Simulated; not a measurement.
# ReO6NaSr2, r2SCAN: a self-consistent calculation at fixed positions

Program: an electronic-structure code (development build), plane waves with its own PAW datasets. The cell is a known structure type with other elements put in, at an estimated volume. It was generated, and needn't be a real material.

## Input

Lengths are in Å, energies in eV and positions fractional. Keys for the starting density, mixing and convergence are left out.

```yaml
crystal:
  lattice:
    - [0.0, 4.064835, 4.064835]
    - [4.064835, 0.0, 4.064835]
    - [4.064835, 4.064835, 0.0]
  atoms:
    - { symbol: Re, position: [0.0, 0.0, 0.0] }
    - { symbol: O, position: [0.75, 0.25, 0.25] }
    - { symbol: O, position: [0.25, 0.75, 0.25] }
    - { symbol: O, position: [0.25, 0.75, 0.75] }
    - { symbol: O, position: [0.75, 0.25, 0.75] }
    - { symbol: O, position: [0.25, 0.25, 0.75] }
    - { symbol: O, position: [0.75, 0.75, 0.25] }
    - { symbol: Na, position: [0.5, 0.5, 0.5] }
    - { symbol: Sr, position: [0.25, 0.25, 0.25] }
    - { symbol: Sr, position: [0.75, 0.75, 0.75] }
kpoints:
  mp_grid: { grid: [4, 4, 4], shift: [0.0, 0.0, 0.0] }
magnetization:
  spin_polarized: false
scf:
  occupations: { method: fermi_dirac }
  lower_state_search: "off"
hamiltonian:
  pseudopotentials: { kind: paw }
  xc: r2scan
basis:
  ecutwfc: 500
```

## Result

- Free energy: -22897.3901 eV per cell, -2289.7390 eV per atom (its zero depends on the PAW datasets)
- Energy extrapolated to zero smearing: -22897.3895 eV per cell
- Valence electrons: 80
- k-points at the start of the run: 8
- Spin: not polarised

Electrons near each atom are the smooth valence density's integral over a sphere (radii in Å: Re 1.40, O 0.95, Na 1.40, Sr 1.40). The spheres may overlap, only waves up to 11 Å⁻¹ are summed, and the values aren't ionic charges.

| Atom | Electrons |
|---|---|
| Re 1 | 13.73 |
| O 2 | 5.64 |
| O 3 | 5.64 |
| O 4 | 5.64 |
| O 5 | 5.64 |
| O 6 | 5.64 |
| O 7 | 5.64 |
| Na 8 | 9.50 |
| Sr 9 | 7.95 |
| Sr 10 | 7.95 |

Long-wave Fourier components of the smooth valence density, as its integral over the cell times exp(-iG·r), in electrons:

| h k l | d, Å | Re | Im |
|---|---|---|---|
| 0 0 1 | 4.694 | 3.29 | 0.00 |
| 0 1 0 | 4.694 | 3.29 | 0.00 |
| 1 0 0 | 4.694 | 3.29 | 0.00 |
| 1 1 1 | 4.694 | 3.29 | 0.00 |
| 0 1 1 | 4.065 | 15.8 | 0.00 |
| 1 0 1 | 4.065 | 15.8 | 0.00 |
| 1 1 0 | 4.065 | 15.8 | 0.00 |
| 0 1 -1 | 2.874 | 14.1 | 0.00 |
| 1 0 -1 | 2.874 | 14.1 | 0.00 |
| 1 1 2 | 2.874 | 14.1 | 0.00 |
| 1 -1 0 | 2.874 | 14.1 | 0.00 |
| 1 2 1 | 2.874 | 14.1 | 0.00 |
| 2 1 1 | 2.874 | 14.1 | 0.00 |
| 0 1 2 | 2.451 | 0.11 | 0.00 |

This state isn't known to be the ground state.
